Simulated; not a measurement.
# RbLaF2, r2SCAN with spin-orbit coupling: a self-consistent calculation at fixed positions

Program: an electronic-structure code (development build), plane waves with its own PAW datasets. The cell is a known structure type with other elements put in, at an estimated volume. It was generated, and needn't be a real material.

## Input

Lengths are in Å, energies in eV and positions fractional. Keys for the starting density, mixing and convergence are left out.

```yaml
crystal:
  lattice:
    - [3.553869, 0.0, 0.0]
    - [-1.776934, 3.077744, 0.0]
    - [0.0, -2.051826, 6.67221]
  atoms:
    - { symbol: Rb, position: [0.0, 0.0, 0.0] }
    - { symbol: La, position: [0.5, 0.0, 0.5] }
    - { symbol: F, position: [0.223, 0.446, 0.669] }
    - { symbol: F, position: [0.777, 0.554, 0.331] }
kpoints:
  mp_grid: { grid: [6, 6, 3], shift: [0.0, 0.0, 0.5] }
magnetization:
  noncollinear: true
  spin_orbit: true
scf:
  occupations: { method: gaussian, width: 0.0108 }
hamiltonian:
  pseudopotentials: { kind: paw_fr }
  xc: r2scan
basis:
  ecutwfc: 500
```

## Result

- Free energy: -11146.9474 eV per cell, -2786.7369 eV per atom (its zero depends on the PAW datasets)
- Energy extrapolated to zero smearing: -11146.9471 eV per cell
- Valence electrons: 34
- k-points at the start of the run: 34
- Spin: spinor wavefunctions, with every site's spin moment under 0.01 μB

Electrons near each atom are the smooth valence density's integral over a sphere (radii in Å: Rb 1.40, La 1.40, F 0.96). The spheres may overlap, only waves up to 11 Å⁻¹ are summed, and the values aren't ionic charges.

| Atom | Electrons |
|---|---|
| Rb 1 | 7.54 |
| La 2 | 8.55 |
| F 3 | 6.81 |
| F 4 | 6.81 |

Long-wave Fourier components of the smooth valence density, as its integral over the cell times exp(-iG·r), in electrons:

| h k l | d, Å | Re | Im |
|---|---|---|---|
| 0 0 1 | 6.672 | -7.84 | 0.00 |
| 0 0 2 | 3.336 | 3.49 | 0.00 |
| 0 1 -1 | 3.042 | 1.89 | 0.00 |
| 1 0 0 | 3.042 | 1.90 | 0.00 |
| 1 -1 0 | 3.042 | 1.90 | 0.00 |
| 1 -1 1 | 2.942 | -2.28 | 0.00 |
| 0 1 0 | 2.942 | -2.28 | 0.00 |
| 1 0 -1 | 2.942 | -2.28 | 0.00 |
| 0 1 -2 | 2.622 | 14.4 | 0.00 |
| 1 0 1 | 2.622 | 14.4 | 0.00 |
| 1 -1 -1 | 2.622 | 14.4 | 0.00 |
| 1 0 -2 | 2.440 | 7.51 | 0.00 |
| 1 -1 2 | 2.440 | 7.51 | 0.00 |
| 0 1 1 | 2.440 | 7.51 | 0.00 |

A later search on this cell and these settings reached a state 27 meV per atom lower, so the state above isn't the ground state.
